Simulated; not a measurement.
# Ce2Ni4, PBE: a self-consistent calculation at fixed positions

Program: an electronic-structure code (development build), plane waves with its own PAW datasets. The cell matches entry 1540987 of the Crystallography Open Database, at 1.018 times its volume per atom.

## Input

Lengths are in Å, energies in eV and positions fractional. Keys for the starting density, mixing and convergence are left out.

```yaml
crystal:
  lattice:
    - [0.0, 3.64612698, 3.64612698]
    - [3.64612698, 0.0, 3.64612698]
    - [3.64612698, 3.64612698, 0.0]
  atoms:
    - { symbol: Ce, position: [0.0, 0.0, 0.0], spin: 1.0 }
    - { symbol: Ce, position: [0.25, 0.25, 0.25], spin: 1.0 }
    - { symbol: Ni, position: [0.625, 0.625, 0.625], spin: 2.0 }
    - { symbol: Ni, position: [0.125, 0.625, 0.625], spin: 2.0 }
    - { symbol: Ni, position: [0.625, 0.625, 0.125], spin: 2.0 }
    - { symbol: Ni, position: [0.625, 0.125, 0.625], spin: 2.0 }
kpoints:
  mp_grid: { grid: [4, 4, 4], shift: [0.0, 0.0, 0.0] }
magnetization:
  spin_polarized: true
scf:
  occupations: { method: cold, width: 0.0874 }
hamiltonian:
  pseudopotentials: { kind: paw }
  xc: pbe
basis:
  ecutwfc: 420
```

## Result

- Free energy: -36512.2373 eV per cell, -6085.3729 eV per atom (its zero depends on the PAW datasets)
- Energy extrapolated to zero smearing: -36512.2348 eV per cell
- Valence electrons: 96
- k-points at the start of the run: 8
- Spin: collinear
- Total spin moment of the cell: about 1.5 μB

Electrons near each atom are the smooth valence density's integral over a sphere (radii in Å: Ce 1.40, Ni 1.38). The spheres may overlap, only waves up to 11 Å⁻¹ are summed, and the values aren't ionic charges. The spin moments are the program's own, from other spheres that don't overlap.

| Atom | Electrons | Spin moment, μB |
|---|---|---|
| Ce 1 | 9.58 | 0.53 |
| Ce 2 | 9.58 | 0.53 |
| Ni 3 | 17.71 | 0.04 |
| Ni 4 | 17.71 | 0.04 |
| Ni 5 | 17.71 | 0.04 |
| Ni 6 | 17.71 | 0.04 |

Long-wave Fourier components of the smooth valence density, as its integral over the cell times exp(-iG·r), in electrons:

| h k l | d, Å | Re | Im |
|---|---|---|---|
| 0 0 1 | 4.210 | -14.8 | 14.8 |
| 0 1 0 | 4.210 | -14.8 | 14.8 |
| 1 0 0 | 4.210 | -14.8 | 14.8 |
| 1 1 1 | 4.210 | -14.8 | -14.8 |
| 0 1 -1 | 2.578 | 6.67 | 0.00 |
| 1 0 -1 | 2.578 | 6.67 | 0.00 |
| 1 1 2 | 2.578 | 6.67 | 0.00 |
| 1 2 1 | 2.578 | 6.67 | 0.00 |
| 1 -1 0 | 2.578 | 6.67 | 0.00 |
| 2 1 1 | 2.578 | 6.67 | 0.00 |
| 0 1 2 | 2.199 | 18.1 | 18.1 |
| 0 2 1 | 2.199 | 18.1 | 18.1 |
| 1 0 2 | 2.199 | 18.1 | 18.1 |
| 1 1 -1 | 2.199 | 18.1 | -18.1 |

This state isn't known to be the ground state. An open f shell has many self-consistent states, and a run often ends in a higher one.
